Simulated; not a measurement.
# S2CrCu, r2SCAN +U: a self-consistent calculation at fixed positions

Program: an electronic-structure code (development build), plane waves with its own PAW datasets. The cell matches entry 1537383 of the Crystallography Open Database, at 1.020 times its volume per atom.

## Input

Lengths are in Å, energies in eV and positions fractional. Keys for the starting density, mixing and convergence are left out.

```yaml
crystal:
  lattice:
    - [1.75773488, 1.01482511, 6.33227513]
    - [-1.75773488, 1.01482511, 6.33227513]
    - [0.0, -2.02966029, 6.33227513]
  atoms:
    - { symbol: S, position: [0.26, 0.26, 0.26] }
    - { symbol: Cr, position: [0.86, 0.86, 0.86] }
    - { symbol: S, position: [0.13, 0.13, 0.13] }
    - { symbol: Cu, position: [0.0, 0.0, 0.0] }
kpoints:
  mp_grid: { grid: [6, 6, 6], shift: [0.5, 0.5, 0.5] }
magnetization:
  spin_polarized: false
scf:
  occupations: { method: fermi_dirac }
  lower_state_search: "off"
hamiltonian:
  pseudopotentials: { kind: paw }
  xc: r2scan
  hubbard:
    projectors: all-electron-ortho-atomic
    sites:
      - { species: Cr, l: d, u_eff: 4.36 }
      - { species: Cu, l: d, u_eff: 6.18 }
basis:
  ecutwfc: 500
```

## Result

- Free energy: -11821.0010 eV per cell, -2955.2503 eV per atom (its zero depends on the PAW datasets)
- Energy extrapolated to zero smearing: -11820.9752 eV per cell
- Valence electrons: 45
- k-points at the start of the run: 28
- Spin: not polarised

Electrons near each atom are the smooth valence density's integral over a sphere (radii in Å: S 1.32, Cr 1.40, Cu 1.40). The spheres may overlap, only waves up to 11 Å⁻¹ are summed, and the values aren't ionic charges.

| Atom | Electrons |
|---|---|
| S 1 | 5.62 |
| Cr 2 | 13.63 |
| S 3 | 5.49 |
| Cu 4 | 18.42 |

Eigenvalues of the Hubbard occupation matrices (for one spin):

- Cr 2 3d: 0.30 0.30 0.48 0.48 0.94
- Cu 4 3d: 0.98 0.99 0.99 0.99 0.99

Long-wave Fourier components of the smooth valence density, as its integral over the cell times exp(-iG·r), in electrons:

| h k l | d, Å | Re | Im |
|---|---|---|---|
| 1 1 1 | 6.332 | 3.87 | 7.71 |
| 2 2 2 | 3.166 | 18.0 | -4.28 |
| 0 1 0 | 3.006 | 22.3 | 2.70 |
| 1 0 0 | 3.006 | 22.3 | 2.70 |
| 0 0 1 | 3.006 | 22.3 | 2.70 |
| 0 1 1 | 2.899 | 10.1 | 6.89 |
| 1 1 0 | 2.899 | 10.1 | 6.89 |
| 1 0 1 | 2.899 | 10.1 | 6.89 |
| 1 2 1 | 2.563 | 5.75 | -3.28 |
| 2 1 1 | 2.563 | 5.75 | -3.28 |
| 1 1 2 | 2.563 | 5.75 | -3.28 |
| 1 2 2 | 2.376 | 9.21 | -7.60 |
| 2 2 1 | 2.376 | 9.21 | -7.60 |
| 2 1 2 | 2.376 | 9.21 | -7.60 |

A later search on this cell and these settings reached a state 103 meV per atom lower, so the state above isn't the ground state.
